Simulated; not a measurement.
# S6P2Rb2, r2SCAN: a self-consistent calculation at fixed positions

Program: an electronic-structure code (development build), plane waves with its own PAW datasets. The cell is a known structure type with other elements put in, at an estimated volume. It was generated, and needn't be a real material.

## Input

Lengths are in Å, energies in eV and positions fractional. Keys for the starting density, mixing and convergence are left out.

```yaml
crystal:
  lattice:
    - [0.0, 7.239113, 0.0]
    - [4.165746, -3.619556, 4.736619]
    - [4.165746, 3.619556, -4.736619]
  atoms:
    - { symbol: S, position: [0.5, 0.3051, 0.3051] }
    - { symbol: S, position: [0.5, 0.6949, 0.6949] }
    - { symbol: P, position: [0.3372, 0.3372, 0.6628] }
    - { symbol: P, position: [0.6628, 0.6628, 0.3372] }
    - { symbol: Rb, position: [0.0, 0.7351, 0.7351] }
    - { symbol: Rb, position: [0.0, 0.2649, 0.2649] }
    - { symbol: S, position: [0.4647, 0.222, 0.778] }
    - { symbol: S, position: [0.9793, 0.222, 0.778] }
    - { symbol: S, position: [0.5353, 0.778, 0.222] }
    - { symbol: S, position: [0.0207, 0.778, 0.222] }
kpoints:
  mp_grid: { grid: [3, 3, 3], shift: [0.0, 0.0, 0.0] }
magnetization:
  spin_polarized: false
scf:
  occupations: { method: fermi_dirac, width: 0.0421 }
  lower_state_search: "off"
hamiltonian:
  pseudopotentials: { kind: paw }
  xc: r2scan
basis:
  ecutwfc: 500
```

## Result

- Free energy: -13516.7557 eV per cell, -1351.6756 eV per atom (its zero depends on the PAW datasets)
- Energy extrapolated to zero smearing: -13516.7557 eV per cell
- Valence electrons: 64
- k-points at the start of the run: 8
- Spin: not polarised

Electrons near each atom are the smooth valence density's integral over a sphere (radii in Å: S 1.32, P 1.39, Rb 1.40). The spheres may overlap, only waves up to 11 Å⁻¹ are summed, and the values aren't ionic charges.

| Atom | Electrons |
|---|---|
| S 1 | 5.32 |
| S 2 | 5.32 |
| P 3 | 5.06 |
| P 4 | 5.06 |
| Rb 5 | 7.45 |
| Rb 6 | 7.45 |
| S 7 | 5.35 |
| S 8 | 5.35 |
| S 9 | 5.35 |
| S 10 | 5.35 |

Long-wave Fourier components of the smooth valence density, as the integral over the cell of the density times exp(-iG·r), in electrons:

| h k l | d, Å | Re | Im |
|---|---|---|---|
| 0 0 1 | 6.256 | -5.11 | 0.00 |
| 0 1 0 | 6.256 | -5.11 | 0.00 |
| 1 0 0 | 5.752 | 0.87 | 0.00 |
| 1 -1 1 | 5.752 | 0.87 | 0.00 |
| 1 0 1 | 5.465 | 9.84 | 0.00 |
| 1 -1 0 | 5.465 | 9.84 | 0.00 |
| 0 1 -1 | 4.737 | 1.77 | 0.00 |
| 0 1 1 | 4.166 | 3.91 | 0.00 |
| 2 -1 1 | 3.620 | 7.16 | 0.00 |
| 1 0 -1 | 3.579 | -1.29 | 0.00 |
| 1 1 0 | 3.579 | -1.29 | 0.00 |
| 1 -2 1 | 3.579 | -1.29 | 0.00 |
| 1 -1 2 | 3.579 | -1.29 | 0.00 |
| 1 0 2 | 3.374 | -6.57 | 0.00 |

This state isn't known to be the ground state.
